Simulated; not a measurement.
# Sr2Ag2Sn2, a composed functional: a self-consistent calculation at fixed positions

Program: an electronic-structure code (development build), plane waves with its own PAW datasets. The cell is a known structure type with other elements put in, at an estimated volume, with no exact symmetry. It was generated, and needn't be a real material.

## Input

Lengths are in Å, energies in eV and positions fractional. Keys for the starting density, mixing and convergence are left out.

```yaml
crystal:
  lattice:
    - [4.7484083, -0.03246463, 0.03526789]
    - [-2.4023187, 4.05571454, -0.02567973]
    - [0.06133482, -0.01615774, 8.25217567]
  atoms:
    - { symbol: Sr, position: [0.02209, 0.991679, 0.009531] }
    - { symbol: Sr, position: [0.022479, 0.028091, 0.492074] }
    - { symbol: Ag, position: [0.348623, 0.671554, 0.252293] }
    - { symbol: Ag, position: [0.663742, 0.337696, 0.784128] }
    - { symbol: Sn, position: [0.342245, 0.692092, 0.770117] }
    - { symbol: Sn, position: [0.687698, 0.364407, 0.254653] }
kpoints:
  mp_grid: { grid: [5, 5, 2], shift: [0.5, 0.0, 0.0] }
magnetization:
  spin_polarized: false
scf:
  occupations: { method: fermi_dirac }
  lower_state_search: "off"
hamiltonian:
  pseudopotentials: { kind: paw }
  xc: { exchange: r2scan, correlation: pbesol }
basis:
  ecutwfc: 500
```

## Result

- Free energy: -34446.7428 eV per cell, -5741.1238 eV per atom (its zero depends on the PAW datasets)
- Energy extrapolated to zero smearing: -34446.6687 eV per cell
- Valence electrons: 86
- k-points at the start of the run: 26
- Spin: not polarised

Electrons near each atom are the smooth valence density's integral over a sphere (radii in Å: Sr 1.40, Ag 1.40, Sn 1.40). The spheres may overlap, only waves up to 11 Å⁻¹ are summed, and the values aren't ionic charges.

| Atom | Electrons |
|---|---|
| Sr 1 | 8.08 |
| Sr 2 | 8.03 |
| Ag 3 | 18.21 |
| Ag 4 | 18.19 |
| Sn 5 | 12.38 |
| Sn 6 | 12.43 |

Long-wave Fourier components of the smooth valence density, as its integral over the cell times exp(-iG·r), in electrons:

| h k l | d, Å | Re | Im |
|---|---|---|---|
| 0 0 1 | 8.251 | 4.82 | -1.47 |
| 0 0 2 | 4.126 | -36.7 | 9.81 |
| 1 -1 0 | 4.118 | -11.9 | -1.74 |
| 1 0 0 | 4.069 | -13.8 | -0.19 |
| 0 1 0 | 4.039 | -13.1 | 1.51 |
| 1 -1 1 | 3.707 | 7.02 | -5.01 |
| 1 0 1 | 3.665 | -8.95 | 0.46 |
| 1 -1 -1 | 3.663 | -11.0 | -0.92 |
| 1 0 -1 | 3.634 | 4.98 | 2.58 |
| 0 1 -1 | 3.633 | -10.1 | -1.92 |
| 0 1 1 | 3.622 | 6.81 | 1.58 |
| 1 -1 2 | 2.936 | 30.6 | -4.91 |
| 1 0 2 | 2.913 | 26.1 | -5.91 |
| 1 -1 -2 | 2.893 | 24.3 | 3.08 |

This state isn't known to be the ground state.
